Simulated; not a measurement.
# I8S2Co2, a composed functional: a self-consistent calculation at fixed positions

Program: an electronic-structure code (development build), plane waves with its own PAW datasets. The cell is a known structure type with other elements put in, at an estimated volume. It was generated, and needn't be a real material.

## Input

Lengths are in Å, energies in eV and positions fractional. Keys for the starting density, mixing and convergence are left out.

```yaml
crystal:
  lattice:
    - [3.83821775, 5.83885587, 0.0]
    - [3.83821775, -5.83885587, 0.0]
    - [0.0, 0.0, -9.43806993]
  atoms:
    - { symbol: I, position: [0.25, 0.75, 0.95] }
    - { symbol: I, position: [0.75, 0.25, 0.45] }
    - { symbol: I, position: [0.75, 0.25, 0.05] }
    - { symbol: I, position: [0.25, 0.75, 0.55] }
    - { symbol: S, position: [0.36, 0.64, 0.75] }
    - { symbol: S, position: [0.64, 0.36, 0.25] }
    - { symbol: Co, position: [0.0, 0.0, 0.0] }
    - { symbol: Co, position: [0.0, 0.0, 0.5] }
    - { symbol: I, position: [0.73, 0.77, 0.75] }
    - { symbol: I, position: [0.27, 0.23, 0.25] }
    - { symbol: I, position: [0.77, 0.73, 0.25] }
    - { symbol: I, position: [0.23, 0.27, 0.75] }
kpoints:
  mp_grid: { grid: [3, 3, 2], shift: [0.5, 0.5, 0.0] }
magnetization:
  spin_polarized: false
scf:
  occupations: { method: fermi_dirac }
  lower_state_search: "off"
hamiltonian:
  pseudopotentials: { kind: paw }
  xc:
    exchange: { pbe: { weight: 1.0, kappa: 0.774, mu: 0.2076 } }
    correlation: pbe
basis:
  ecutwfc: 420
```

## Result

- Free energy: -72040.8835 eV per cell, -6003.4070 eV per atom (its zero depends on the PAW datasets)
- Energy extrapolated to zero smearing: -72040.6160 eV per cell
- Valence electrons: 182
- k-points at the start of the run: 8
- Spin: not polarised

Electrons near each atom are the smooth valence density's integral over a sphere (radii in Å: I 1.40, S 1.32, Co 1.39). The spheres may overlap, only waves up to 11 Å⁻¹ are summed, and the values aren't ionic charges.

| Atom | Electrons |
|---|---|
| I 1 | 15.17 |
| I 2 | 15.17 |
| I 3 | 15.17 |
| I 4 | 15.17 |
| S 5 | 5.79 |
| S 6 | 5.79 |
| Co 7 | 15.97 |
| Co 8 | 15.97 |
| I 9 | 15.10 |
| I 10 | 15.10 |
| I 11 | 15.10 |
| I 12 | 15.10 |

Long-wave Fourier components of the smooth valence density, as its integral over the cell times exp(-iG·r), in electrons:

| h k l | d, Å | Re | Im |
|---|---|---|---|
| 0 1 0 | 6.415 | 25.3 | 0.00 |
| 1 0 0 | 6.415 | 25.3 | 0.00 |
| 1 -1 0 | 5.839 | 27.4 | 0.00 |
| 0 1 1 | 5.305 | -24.2 | 0.00 |
| 0 1 -1 | 5.305 | 24.2 | 0.00 |
| 1 0 1 | 5.305 | 24.2 | 0.00 |
| 1 0 -1 | 5.305 | -24.2 | 0.00 |
| 1 -1 1 | 4.965 | -22.0 | 0.00 |
| 1 -1 -1 | 4.965 | 22.0 | 0.00 |
| 0 0 2 | 4.719 | 11.2 | 0.00 |
| 1 1 0 | 3.838 | 34.6 | 0.00 |
| 0 1 2 | 3.801 | 32.1 | 0.00 |
| 0 1 -2 | 3.801 | 32.1 | 0.00 |
| 1 0 2 | 3.801 | 32.1 | 0.00 |

This state isn't known to be the ground state.
